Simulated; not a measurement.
# V2F4, r2SCAN +U: a self-consistent calculation at fixed positions

Program: an electronic-structure code (development build), plane waves with its own PAW datasets. The cell is a known structure type with other elements put in, at an estimated volume. It was generated, and needn't be a real material.

## Input

Lengths are in Å, energies in eV and positions fractional. Keys for the starting density, mixing and convergence are left out.

```yaml
crystal:
  lattice:
    - [4.95274104, 0.0, 0.0]
    - [0.0, 4.95274104, 0.0]
    - [0.0, 0.0, 3.25569263]
  atoms:
    - { symbol: V, position: [0.0, 0.0, 0.0], spin: 3.0 }
    - { symbol: V, position: [0.5, 0.5, 0.5], spin: 3.0 }
    - { symbol: F, position: [0.304, 0.304, 0.0] }
    - { symbol: F, position: [0.696, 0.696, 0.0] }
    - { symbol: F, position: [0.804, 0.196, 0.5] }
    - { symbol: F, position: [0.196, 0.804, 0.5] }
kpoints:
  mp_grid: { grid: [4, 4, 6], shift: [0.5, 0.5, 0.0] }
magnetization:
  spin_polarized: true
scf:
  occupations: { method: fermi_dirac, width: 0.0114 }
hamiltonian:
  pseudopotentials: { kind: paw }
  xc: r2scan
  hubbard:
    projectors: all-electron-ortho-atomic
    sites: [{ species: V, l: d, u_eff: 5.26 }]
basis:
  ecutwfc: 500
```

## Result

- Free energy: -9077.5398 eV per cell, -1512.9233 eV per atom (its zero depends on the PAW datasets)
- Energy extrapolated to zero smearing: -9077.5398 eV per cell
- Valence electrons: 54
- k-points at the start of the run: 12
- Spin: collinear
- Total spin moment of the cell: about 6.0 μB

Electrons near each atom are the smooth valence density's integral over a sphere (radii in Å: V 1.40, F 0.96). The spheres may overlap, only waves up to 11 Å⁻¹ are summed, and the values aren't ionic charges. The spin moments are the program's own, from other spheres that don't overlap.

| Atom | Electrons | Spin moment, μB |
|---|---|---|
| V 1 | 11.97 | 2.35 |
| V 2 | 11.97 | 2.35 |
| F 3 | 6.78 | 0.02 |
| F 4 | 6.78 | 0.02 |
| F 5 | 6.78 | 0.02 |
| F 6 | 6.78 | 0.02 |

Long-wave Fourier components of the smooth valence density, as its integral over the cell times exp(-iG·r), in electrons:

| h k l | d, Å | Re | Im |
|---|---|---|---|
| 1 1 0 | 3.502 | 20.8 | 0.00 |
| 1 -1 0 | 3.502 | 20.8 | 0.00 |
| 0 1 1 | 2.720 | 8.64 | 0.00 |
| 0 1 -1 | 2.720 | 8.64 | 0.00 |
| 1 0 1 | 2.720 | 8.64 | 0.00 |
| 1 0 -1 | 2.720 | 8.64 | 0.00 |
| 0 2 0 | 2.476 | -0.67 | 0.00 |
| 2 0 0 | 2.476 | -0.67 | 0.00 |
| 1 1 1 | 2.385 | -16.9 | 0.00 |
| 1 1 -1 | 2.385 | -16.9 | 0.00 |
| 1 -1 1 | 2.385 | 16.9 | 0.00 |
| 1 -1 -1 | 2.385 | 16.9 | 0.00 |
| 1 2 0 | 2.215 | 10.5 | 0.00 |
| 1 -2 0 | 2.215 | -10.5 | 0.00 |

This state isn't known to be the ground state.
